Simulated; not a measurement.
# Si2Au2Er2, a composed functional +U: a self-consistent calculation at fixed positions

Program: an electronic-structure code (development build), plane waves with its own PAW datasets. The cell is a known structure type with other elements put in, then strained and with its atoms displaced. It was generated, and needn't be a real material.

## Input

Lengths are in Å, energies in eV and positions fractional. Keys for the starting density, mixing and convergence are left out.

```yaml
crystal:
  lattice:
    - [2.157352, 3.692312, 0.016962]
    - [-2.21649, 3.726456, 0.016982]
    - [-3.6e-05, 0.03487, 7.731281]
  atoms:
    - { symbol: Si, position: [0.358833, 0.307334, 0.207664] }
    - { symbol: Si, position: [0.676922, 0.653132, 0.751585] }
    - { symbol: Au, position: [0.331621, 0.351705, 0.785721] }
    - { symbol: Au, position: [0.664363, 0.683639, 0.264666] }
    - { symbol: Er, position: [0.998731, 0.024185, 0.999072] }
    - { symbol: Er, position: [0.977515, 0.040672, 0.504825] }
kpoints:
  mp_grid: { grid: [5, 5, 3], shift: [0.0, 0.5, 0.5] }
magnetization:
  spin_polarized: false
scf:
  occupations: { method: gaussian, width: 0.1834 }
hamiltonian:
  pseudopotentials: { kind: paw }
  xc: { exchange: b88, correlation: lda }
  hubbard: { projectors: atomic, sites: [{ species: Er, l: f, u_eff: 6.77 }] }
basis:
  ecutwfc: 420
```

## Result

- Free energy: -52268.1739 eV per cell, -8711.3623 eV per atom (its zero depends on the PAW datasets)
- Energy extrapolated to zero smearing: -52268.1385 eV per cell
- Valence electrons: 90
- k-points at the start of the run: 38
- Spin: not polarised

Electrons near each atom are the smooth valence density's integral over a sphere (radii in Å: Si 1.40, Au 1.40, Er 1.40). The spheres may overlap, only waves up to 11 Å⁻¹ are summed, and the values aren't ionic charges.

| Atom | Electrons |
|---|---|
| Si 1 | 3.47 |
| Si 2 | 3.50 |
| Au 3 | 18.12 |
| Au 4 | 18.07 |
| Er 5 | 20.18 |
| Er 6 | 20.07 |

Eigenvalues of the Hubbard occupation matrices (for one spin):

- Er 5 4f: 0.00 0.98 0.99 0.99 1.00 1.00 1.00
- Er 6 4f: 0.00 0.99 0.99 0.99 1.00 1.00 1.00

Long-wave Fourier components of the smooth valence density, as its integral over the cell times exp(-iG·r), in electrons:

| h k l | d, Å | Re | Im |
|---|---|---|---|
| 0 0 1 | 7.731 | 3.24 | 0.49 |
| 0 0 2 | 3.865 | 3.53 | 6.91 |
| 0 1 0 | 3.794 | 16.9 | -5.42 |
| 1 0 0 | 3.742 | 17.1 | 2.54 |
| 1 1 0 | 3.709 | 17.4 | -2.95 |
| 0 1 1 | 3.412 | 18.5 | -4.38 |
| 0 1 -1 | 3.400 | -20.5 | -0.10 |
| 1 0 1 | 3.374 | 18.6 | -4.72 |
| 1 0 -1 | 3.362 | -20.3 | -7.15 |
| 1 1 1 | 3.356 | -20.0 | 6.34 |
| 1 1 -1 | 3.332 | 18.5 | 0.60 |
| 0 1 2 | 2.714 | 38.7 | -11.4 |
| 0 1 -2 | 2.701 | 36.0 | -3.38 |
| 1 0 2 | 2.695 | 40.0 | -2.41 |

This state isn't known to be the ground state.
